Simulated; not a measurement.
# O8Mo2Lu4, a composed functional +U: a self-consistent calculation at fixed positions

Program: an electronic-structure code (development build), plane waves with its own PAW datasets. The cell is a known structure type with other elements put in, then strained and with its atoms displaced. It was generated, and needn't be a real material.

## Input

Lengths are in Å, energies in eV and positions fractional. Keys for the starting density, mixing and convergence are left out.

```yaml
crystal:
  lattice:
    - [0.112483, 4.748405, 4.717075]
    - [4.641537, 0.27602, 4.553539]
    - [4.792651, 4.735982, 0.124906]
  atoms:
    - { symbol: O, position: [0.263646, 0.267813, 0.253389] }
    - { symbol: O, position: [0.30729, 0.744191, 0.734427] }
    - { symbol: O, position: [0.302677, 0.231897, 0.694808] }
    - { symbol: O, position: [0.755964, 0.281758, 0.761096] }
    - { symbol: O, position: [0.713957, 0.258602, 0.253146] }
    - { symbol: O, position: [0.746361, 0.735482, 0.751225] }
    - { symbol: O, position: [0.254841, 0.731623, 0.262455] }
    - { symbol: O, position: [0.738608, 0.741394, 0.288234] }
    - { symbol: Mo, position: [0.357258, 0.388412, 0.367211] }
    - { symbol: Mo, position: [0.654326, 0.60369, 0.616092] }
    - { symbol: Lu, position: [0.990734, 0.007164, 0.984734] }
    - { symbol: Lu, position: [0.458906, 0.023088, 0.006195] }
    - { symbol: Lu, position: [0.986923, 0.994969, 0.506293] }
    - { symbol: Lu, position: [0.992511, 0.510687, 0.006546] }
kpoints:
  mp_grid: { grid: [4, 4, 4], shift: [0.0, 0.0, 0.5] }
magnetization:
  spin_polarized: false
scf:
  occupations: { method: methfessel_paxton, width: 0.1414 }
  lower_state_search: "off"
hamiltonian:
  pseudopotentials: { kind: paw }
  xc: { exchange: rpbe, correlation: lda }
  hubbard:
    projectors: all-electron-ortho-atomic
    sites: [{ species: Mo, l: d, u_eff: 2.88 }]
basis:
  ecutwfc: 420
```

## Result

- Free energy: -73946.6188 eV per cell, -5281.9013 eV per atom (its zero depends on the PAW datasets)
- Energy extrapolated to zero smearing: -73946.6189 eV per cell
- Valence electrons: 176
- k-points at the start of the run: 32
- Spin: not polarised

Electrons near each atom are the smooth valence density's integral over a sphere (radii in Å: O 0.95, Mo 1.40, Lu 1.40). The spheres may overlap, only waves up to 11 Å⁻¹ are summed, and the values aren't ionic charges.

| Atom | Electrons |
|---|---|
| O 1 | 5.84 |
| O 2 | 5.78 |
| O 3 | 5.87 |
| O 4 | 6.05 |
| O 5 | 5.77 |
| O 6 | 5.76 |
| O 7 | 5.92 |
| O 8 | 5.89 |
| Mo 9 | 14.31 |
| Mo 10 | 14.50 |
| Lu 11 | 23.06 |
| Lu 12 | 23.05 |
| Lu 13 | 22.98 |
| Lu 14 | 23.03 |

Eigenvalues of the Hubbard occupation matrices (for one spin):

- Mo 9 4d: 0.30 0.31 0.32 0.48 0.83
- Mo 10 4d: 0.29 0.33 0.34 0.37 0.90

Long-wave Fourier components of the smooth valence density, as its integral over the cell times exp(-iG·r), in electrons:

| h k l | d, Å | Re | Im |
|---|---|---|---|
| 1 1 1 | 5.522 | -20.2 | 0.62 |
| 1 0 0 | 5.348 | 24.7 | -0.52 |
| 0 0 1 | 5.323 | 23.5 | 0.19 |
| 0 1 0 | 5.097 | 22.5 | -2.20 |
| 0 1 1 | 4.655 | 1.12 | -0.03 |
| 1 0 1 | 4.592 | -2.93 | -1.59 |
| 1 1 0 | 4.566 | -1.16 | 0.05 |
| 1 1 2 | 3.367 | -18.2 | 6.01 |
| 2 1 1 | 3.345 | -19.0 | 7.58 |
| 1 0 -1 | 3.278 | 19.4 | -5.30 |
| 1 2 1 | 3.242 | -17.5 | -5.62 |
| 1 -1 0 | 3.179 | 17.7 | -8.94 |
| 0 1 -1 | 3.140 | 16.9 | -6.66 |
| 2 1 2 | 2.863 | 42.7 | 12.9 |

This state isn't known to be the ground state.
